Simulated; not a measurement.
# Hg2La2Cs2Se6, BLYP +U: a self-consistent calculation at fixed positions

Program: an electronic-structure code (development build), plane waves with its own PAW datasets. The cell is strained, with displaced atoms. It was generated, and needn't be a real material.

## Input

Lengths are in Å, energies in eV and positions fractional. Keys for the starting density, mixing and convergence are left out.

```yaml
crystal:
  lattice:
    - [4.313776, -0.048198, -0.01984]
    - [2.243026, -7.894925, 0.119143]
    - [0.051424, 0.187182, -11.437625]
  atoms:
    - { symbol: Hg, position: [0.487323, 0.073614, 0.744531] }
    - { symbol: Hg, position: [0.530917, 0.896567, 0.245665] }
    - { symbol: La, position: [0.982913, 0.022273, 0.013346] }
    - { symbol: La, position: [0.948777, 0.032531, 0.49864] }
    - { symbol: Cs, position: [0.710623, 0.519615, 0.747293] }
    - { symbol: Cs, position: [0.247174, 0.49898, 0.235182] }
    - { symbol: Se, position: [0.383419, 0.250355, 0.960029] }
    - { symbol: Se, position: [0.621361, 0.758572, 0.451241] }
    - { symbol: Se, position: [0.612429, 0.744805, 0.0517] }
    - { symbol: Se, position: [0.376926, 0.244468, 0.546734] }
    - { symbol: Se, position: [0.063636, 0.885203, 0.751836] }
    - { symbol: Se, position: [0.972191, 0.102995, 0.231409] }
kpoints:
  mp_grid: { grid: [4, 3, 2], shift: [0.5, 0.5, 0.5] }
magnetization:
  spin_polarized: false
scf:
  occupations: { method: fermi_dirac, width: 0.1481 }
  lower_state_search: "off"
hamiltonian:
  pseudopotentials: { kind: paw }
  xc: blyp
  hubbard:
    projectors: all-electron-ortho-atomic
    sites: [{ species: Hg, l: d, u_eff: 8.73 }]
basis:
  ecutwfc: 420
```

## Result

- Free energy: -84492.7424 eV per cell, -7041.0619 eV per atom (its zero depends on the PAW datasets)
- Energy extrapolated to zero smearing: -84492.7410 eV per cell
- Valence electrons: 176
- k-points at the start of the run: 12
- Spin: not polarised

Electrons near each atom are the smooth valence density's integral over a sphere (radii in Å: Hg 1.40, La 1.40, Cs 1.40, Se 1.40). The spheres may overlap, only waves up to 11 Å⁻¹ are summed, and the values aren't ionic charges.

| Atom | Electrons |
|---|---|
| Hg 1 | 18.68 |
| Hg 2 | 18.78 |
| La 3 | 8.34 |
| La 4 | 8.28 |
| Cs 5 | 6.69 |
| Cs 6 | 6.70 |
| Se 7 | 15.10 |
| Se 8 | 15.04 |
| Se 9 | 15.11 |
| Se 10 | 15.21 |
| Se 11 | 15.12 |
| Se 12 | 15.29 |

Eigenvalues of the Hubbard occupation matrices (for one spin):

- Hg 1 5d: 0.99 1.00 1.00 1.00 1.00
- Hg 2 5d: 0.99 0.99 1.00 1.00 1.00

Long-wave Fourier components of the smooth valence density, as its integral over the cell times exp(-iG·r), in electrons:

| h k l | d, Å | Re | Im |
|---|---|---|---|
| 0 0 1 | 11.433 | 2.58 | -2.12 |
| 0 1 0 | 7.866 | 58.6 | 1.58 |
| 0 1 -1 | 6.582 | -17.2 | -0.61 |
| 0 1 1 | 6.383 | 15.4 | 0.34 |
| 0 0 2 | 5.716 | -11.8 | -9.16 |
| 0 1 -2 | 4.698 | -20.4 | -4.41 |
| 0 1 2 | 4.553 | -25.9 | -11.1 |
| 1 1 0 | 4.183 | -27.1 | -2.61 |
| 1 0 0 | 4.136 | -33.0 | 1.04 |
| 0 2 0 | 3.933 | -12.6 | -2.48 |
| 1 1 1 | 3.929 | -20.0 | -0.67 |
| 1 1 -1 | 3.928 | 27.0 | -2.80 |
| 1 0 1 | 3.912 | 13.4 | -3.50 |
| 1 0 -1 | 3.867 | -11.1 | 0.16 |

This state isn't known to be the ground state.
